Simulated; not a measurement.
# P2K4Be, a composed functional: a self-consistent calculation at fixed positions

Program: an electronic-structure code (development build), plane waves with its own PAW datasets. The cell matches entry 8104383 of the Crystallography Open Database, at 0.976 times its volume per atom.

## Input

Lengths are in Å, energies in eV and positions fractional. Keys for the starting density, mixing and convergence are left out.

```yaml
crystal:
  lattice:
    - [5.542697, 0.0, 0.0]
    - [-2.771349, 4.800117, 0.0]
    - [0.0, -3.200074, 8.309414]
  atoms:
    - { symbol: P, position: [0.07885, 0.1577, 0.23655] }
    - { symbol: P, position: [0.92115, 0.8423, 0.76345] }
    - { symbol: K, position: [0.37662, 0.75324, 0.12986] }
    - { symbol: K, position: [0.62338, 0.24676, 0.87014] }
    - { symbol: K, position: [0.20862, 0.41724, 0.62586] }
    - { symbol: K, position: [0.79138, 0.58276, 0.37414] }
    - { symbol: Be, position: [0.0, 0.0, 0.0] }
kpoints:
  mp_grid: { grid: [4, 4, 2], shift: [0.0, 0.5, 0.5] }
magnetization:
  spin_polarized: false
scf:
  occupations: { method: gaussian, width: 0.0414 }
  lower_state_search: "off"
hamiltonian:
  pseudopotentials: { kind: paw }
  xc: { exchange: rpbe, correlation: vwn5 }
basis:
  ecutwfc: 420
```

## Result

- Free energy: -7900.6952 eV per cell, -1128.6707 eV per atom (its zero depends on the PAW datasets)
- Energy extrapolated to zero smearing: -7900.6952 eV per cell
- Valence electrons: 48
- k-points at the start of the run: 10
- Spin: not polarised

Electrons near each atom are the smooth valence density's integral over a sphere (radii in Å: P 1.39, K 1.40, Be 1.31). The spheres may overlap, only waves up to 11 Å⁻¹ are summed, and the values aren't ionic charges.

| Atom | Electrons |
|---|---|
| P 1 | 4.57 |
| P 2 | 4.57 |
| K 3 | 7.86 |
| K 4 | 7.86 |
| K 5 | 7.85 |
| K 6 | 7.85 |
| Be 7 | 2.27 |

Long-wave Fourier components of the smooth valence density, as its integral over the cell times exp(-iG·r), in electrons:

| h k l | d, Å | Re | Im |
|---|---|---|---|
| 0 0 1 | 8.309 | 2.22 | 0.00 |
| 1 0 0 | 4.713 | 1.57 | 0.00 |
| 1 -1 0 | 4.713 | 1.57 | 0.00 |
| 0 1 -1 | 4.713 | 1.57 | 0.00 |
| 1 0 -1 | 4.479 | -6.24 | 0.00 |
| 1 -1 1 | 4.479 | -6.24 | 0.00 |
| 0 1 0 | 4.479 | -6.24 | 0.00 |
| 0 0 2 | 4.155 | -6.52 | 0.00 |
| 1 0 1 | 3.803 | -7.42 | 0.00 |
| 0 1 -2 | 3.803 | -7.42 | 0.00 |
| 1 -1 -1 | 3.803 | -7.42 | 0.00 |
| 1 -1 2 | 3.458 | 16.3 | 0.00 |
| 1 0 -2 | 3.458 | 16.3 | 0.00 |
| 0 1 1 | 3.458 | 16.3 | 0.00 |

This state isn't known to be the ground state.
